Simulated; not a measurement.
# Cl2, PBE: a self-consistent calculation at fixed positions

Program: an electronic-structure code (development build), plane waves with its own PAW datasets. The system is an isolated atom, molecule or cluster in a periodic box.

## Input

Lengths are in Å, energies in eV and positions fractional. Keys for the starting density, mixing and convergence are left out.

```yaml
crystal:
  lattice:
    - [8.60863, 0.0, 0.0]
    - [0.0, 7.663662, 0.0]
    - [0.0, 0.0, 9.214268]
  atoms:
    - { symbol: Cl, position: [0.363327, 0.142604, 0.579347] }
    - { symbol: Cl, position: [0.348904, 0.044852, 0.790542] }
kpoints:
  mp_grid: { grid: [1, 1, 1], shift: [0.0, 0.0, 0.0] }
magnetization:
  spin_polarized: false
scf:
  occupations: { method: fermi_dirac }
  lower_state_search: "off"
hamiltonian:
  pseudopotentials: { kind: paw }
  xc: pbe
basis:
  ecutwfc: 420
```

## Result

- Free energy: -2158.8272 eV per cell, -1079.4136 eV per atom (its zero depends on the PAW datasets)
- Energy extrapolated to zero smearing: -2158.8272 eV per cell
- Valence electrons: 14
- k-points at the start of the run: 1
- Spin: not polarised

Electrons near each atom are the smooth valence density's integral over a sphere (radii in Å: Cl 1.28). The spheres may overlap, only waves up to 11 Å⁻¹ are summed, and the values aren't ionic charges.

| Atom | Electrons |
|---|---|
| Cl 1 | 6.10 |
| Cl 2 | 6.10 |

Long-wave Fourier components of the smooth valence density, as its integral over the cell times exp(-iG·r), in electrons:

| h k l | d, Å | Re | Im |
|---|---|---|---|
| 0 0 1 | 9.214 | -4.08 | 9.42 |
| 1 0 0 | 8.609 | -7.87 | -10.0 |
| 0 1 0 | 7.664 | 9.88 | -6.60 |
| 1 0 1 | 6.290 | 9.34 | -2.47 |
| 1 0 -1 | 6.290 | -4.29 | 7.94 |
| 0 1 1 | 5.892 | 1.93 | 10.6 |
| 0 1 -1 | 5.892 | -5.57 | -3.59 |
| 1 1 0 | 5.724 | -10.1 | -3.31 |
| 1 -1 0 | 5.724 | -0.85 | -10.9 |
| 1 1 1 | 4.862 | 6.61 | -7.47 |
| 1 1 -1 | 4.862 | 0.53 | 5.63 |
| 1 -1 1 | 4.862 | 6.08 | 2.09 |
| 1 -1 -1 | 4.862 | -8.54 | 4.52 |
| 0 0 2 | 4.607 | -1.74 | -1.85 |

This state isn't known to be the ground state.
